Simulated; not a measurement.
# ScOs, r2SCAN: a self-consistent calculation at fixed positions

Program: an electronic-structure code (development build), plane waves with its own PAW datasets. The cell is a known structure type with other elements put in, at an estimated volume. It was generated, and needn't be a real material.

## Input

Lengths are in Å, energies in eV and positions fractional. Keys for the starting density, mixing and convergence are left out.

```yaml
crystal:
  lattice:
    - [0.0, 2.410477, 2.410477]
    - [2.410477, 0.0, 2.410477]
    - [2.410477, 2.410477, 0.0]
  atoms:
    - { symbol: Sc, position: [0.5, 0.5, 0.5] }
    - { symbol: Os, position: [0.0, 0.0, 0.0] }
kpoints:
  mp_grid: { grid: [6, 6, 6], shift: [0.0, 0.0, 0.0] }
magnetization:
  spin_polarized: false
scf:
  occupations: { method: gaussian, width: 0.2818 }
  lower_state_search: "off"
hamiltonian:
  pseudopotentials: { kind: paw }
  xc: r2scan
basis:
  ecutwfc: 500
```

## Result

- Free energy: -13535.1983 eV per cell, -6767.5992 eV per atom (its zero depends on the PAW datasets)
- Energy extrapolated to zero smearing: -13535.1609 eV per cell
- Valence electrons: 27
- k-points at the start of the run: 16
- Spin: not polarised

Electrons near each atom are the smooth valence density's integral over a sphere (radii in Å: Sc 1.40, Os 1.40). The spheres may overlap, only waves up to 11 Å⁻¹ are summed, and the values aren't ionic charges.

| Atom | Electrons |
|---|---|
| Sc 1 | 10.92 |
| Os 2 | 15.47 |

Long-wave Fourier components of the smooth valence density, as its integral over the cell times exp(-iG·r), in electrons:

| h k l | d, Å | Re | Im |
|---|---|---|---|
| 0 1 0 | 2.783 | 2.47 | 0.00 |
| 1 0 0 | 2.783 | 2.47 | 0.00 |
| 1 1 1 | 2.783 | 2.47 | 0.00 |
| 0 0 1 | 2.783 | 2.47 | 0.00 |
| 0 1 1 | 2.410 | 12.2 | 0.00 |
| 1 0 1 | 2.410 | 12.2 | 0.00 |
| 1 1 0 | 2.410 | 12.2 | 0.00 |
| 1 1 2 | 1.704 | 6.79 | 0.00 |
| 1 2 1 | 1.704 | 6.79 | 0.00 |
| 1 -1 0 | 1.704 | 6.79 | 0.00 |
| 2 1 1 | 1.704 | 6.79 | 0.00 |
| 0 1 -1 | 1.704 | 6.79 | 0.00 |
| 1 0 -1 | 1.704 | 6.79 | 0.00 |
| 0 1 2 | 1.454 | 0.10 | 0.00 |

This state isn't known to be the ground state.
